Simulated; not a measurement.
# Si4Rh4Ce2Y2Au2, a composed functional: a self-consistent calculation at fixed positions

Program: an electronic-structure code (development build), plane waves with its own PAW datasets. The cell is a stack of two films. It was generated, and needn't be a real material.

## Input

Lengths are in Å, energies in eV and positions fractional. Keys for the starting density, mixing and convergence are left out.

```yaml
crystal:
  lattice:
    - [7.860462, 0.019159, 0.114482]
    - [0.009621, 4.05332, -0.003699]
    - [0.115821, -0.007452, 8.6624]
  atoms:
    - { symbol: Si, position: [0.093219, 0.878192, 0.454239] }
    - { symbol: Si, position: [0.291226, 0.456697, 0.156569] }
    - { symbol: Rh, position: [0.168626, 0.891753, 0.184356] }
    - { symbol: Rh, position: [0.25373, 0.421999, 0.415006] }
    - { symbol: Ce, position: [0.506724, 0.930748, 0.365388] }
    - { symbol: Ce, position: [0.893806, 0.424275, 0.295222] }
    - { symbol: Rh, position: [0.761106, 0.876691, 0.03872] }
    - { symbol: Rh, position: [0.550174, 0.390433, 0.067746] }
    - { symbol: Si, position: [0.906492, 0.227545, 0.592489] }
    - { symbol: Si, position: [0.409439, 0.306034, 0.870138] }
    - { symbol: "Y", position: [0.157941, 0.765799, 0.75249] }
    - { symbol: "Y", position: [0.6, 0.801698, 0.780688] }
    - { symbol: Au, position: [0.339941, 0.30876, 0.642206] }
    - { symbol: Au, position: [0.83354, 0.318451, 0.900113] }
kpoints:
  mp_grid: { grid: [3, 5, 2], shift: [0.0, 0.0, 0.5] }
magnetization:
  spin_polarized: false
scf:
  occupations: { method: fermi_dirac, width: 0.1212 }
  lower_state_search: standard
hamiltonian:
  pseudopotentials: { kind: paw }
  xc: { exchange: r2scan, correlation: pbesol }
basis:
  ecutwfc: 500
```

## Result

- Free energy: -75543.9904 eV per cell, -5395.9993 eV per atom (its zero depends on the PAW datasets)
- Energy extrapolated to zero smearing: -75543.6114 eV per cell
- Valence electrons: 168
- k-points at the start of the run: 15
- Spin: not polarised

Electrons near each atom are the smooth valence density's integral over a sphere (radii in Å: Si 1.40, Rh 1.40, Ce 1.40, Y 1.40, Au 1.40). The spheres may overlap, only waves up to 11 Å⁻¹ are summed, and the values aren't ionic charges.

| Atom | Electrons |
|---|---|
| Si 1 | 3.99 |
| Si 2 | 4.68 |
| Rh 3 | 16.68 |
| Rh 4 | 17.22 |
| Ce 5 | 9.36 |
| Ce 6 | 9.43 |
| Rh 7 | 16.69 |
| Rh 8 | 16.82 |
| Si 9 | 3.35 |
| Si 10 | 4.74 |
| Y 11 | 9.05 |
| Y 12 | 9.10 |
| Au 13 | 18.83 |
| Au 14 | 18.27 |

Long-wave Fourier components of the smooth valence density, as its integral over the cell times exp(-iG·r), in electrons:

| h k l | d, Å | Re | Im |
|---|---|---|---|
| 0 0 1 | 8.660 | 16.3 | -6.85 |
| 1 0 0 | 7.858 | -9.93 | -9.26 |
| 1 0 1 | 5.902 | -6.52 | 37.8 |
| 1 0 -1 | 5.740 | 5.98 | 48.8 |
| 0 0 2 | 4.330 | 0.28 | -1.44 |
| 0 1 0 | 4.053 | -11.3 | -13.3 |
| 2 0 0 | 3.929 | -26.7 | 5.04 |
| 1 0 2 | 3.838 | -21.5 | 31.0 |
| 1 0 -2 | 3.748 | 6.35 | 9.84 |
| 0 1 -1 | 3.674 | -2.03 | 10.9 |
| 0 1 1 | 3.668 | 16.4 | 2.62 |
| 2 0 1 | 3.616 | -15.1 | -10.8 |
| 1 1 0 | 3.609 | 4.21 | 14.1 |
| 1 -1 0 | 3.595 | 7.09 | -1.05 |

This state isn't known to be the ground state.
